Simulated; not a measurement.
# Na2IO6, revPBE: a self-consistent calculation at fixed positions

Program: an electronic-structure code (development build), plane waves with its own PAW datasets. The cell is a crystal's, with a point defect. It was generated, and needn't be a real material.

## Input

Lengths are in Å, energies in eV and positions fractional. Keys for the starting density, mixing and convergence are left out.

```yaml
crystal:
  lattice:
    - [4.698279, -0.001434, 0.00019]
    - [-1.678856, 5.688148, -0.025751]
    - [-0.004512, -0.075193, 7.449551]
  atoms:
    - { symbol: Na, position: [0.917628, 0.989632, 0.799309] }
    - { symbol: Na, position: [0.889304, 0.99941, 0.313674] }
    - { symbol: I, position: [0.584321, 0.309435, 0.049766] }
    - { symbol: O, position: [0.961233, 0.299994, 0.038178] }
    - { symbol: O, position: [0.926975, 0.243492, 0.539905] }
    - { symbol: O, position: [0.768644, 0.606657, 0.38094] }
    - { symbol: O, position: [0.447263, 0.101557, 0.871884] }
    - { symbol: O, position: [0.447828, 0.106486, 0.260848] }
    - { symbol: O, position: [0.737659, 0.578554, 0.783086] }
kpoints:
  mp_grid: { grid: [4, 3, 3], shift: [0.0, 0.0, 0.5] }
magnetization:
  spin_polarized: false
scf:
  occupations: { method: fermi_dirac, width: 0.1447 }
  lower_state_search: "off"
hamiltonian:
  pseudopotentials: { kind: paw }
  xc: revpbe
basis:
  ecutwfc: 420
```

## Result

- Free energy: -13891.8495 eV per cell, -1543.5388 eV per atom (its zero depends on the PAW datasets)
- Energy extrapolated to zero smearing: -13891.2802 eV per cell
- Valence electrons: 71
- k-points at the start of the run: 19
- Spin: not polarised

Electrons near each atom are the smooth valence density's integral over a sphere (radii in Å: Na 1.40, I 1.40, O 0.95). The spheres may overlap, only waves up to 11 Å⁻¹ are summed, and the values aren't ionic charges.

| Atom | Electrons |
|---|---|
| Na 1 | 8.25 |
| Na 2 | 8.37 |
| I 3 | 15.85 |
| O 4 | 5.73 |
| O 5 | 5.19 |
| O 6 | 5.18 |
| O 7 | 5.71 |
| O 8 | 5.51 |
| O 9 | 5.23 |

Long-wave Fourier components of the smooth valence density, as its integral over the cell times exp(-iG·r), in electrons:

| h k l | d, Å | Re | Im |
|---|---|---|---|
| 0 0 1 | 7.449 | 14.1 | -4.15 |
| 0 1 0 | 5.687 | 8.83 | -24.2 |
| 0 1 -1 | 4.553 | 3.19 | -14.1 |
| 1 0 0 | 4.506 | 1.37 | 25.5 |
| 0 1 1 | 4.489 | -7.27 | -15.6 |
| 1 -1 0 | 4.150 | 5.19 | -12.3 |
| 1 0 -1 | 3.863 | -13.3 | -4.11 |
| 1 0 1 | 3.847 | -12.4 | 4.76 |
| 0 0 2 | 3.725 | -2.15 | 10.6 |
| 1 -1 1 | 3.635 | -7.94 | -8.77 |
| 1 -1 -1 | 3.616 | -3.35 | -15.2 |
| 0 1 -2 | 3.137 | -4.22 | -25.4 |
| 1 1 0 | 3.127 | 7.06 | 1.64 |
| 0 1 2 | 3.095 | -25.0 | -3.85 |

This state isn't known to be the ground state.
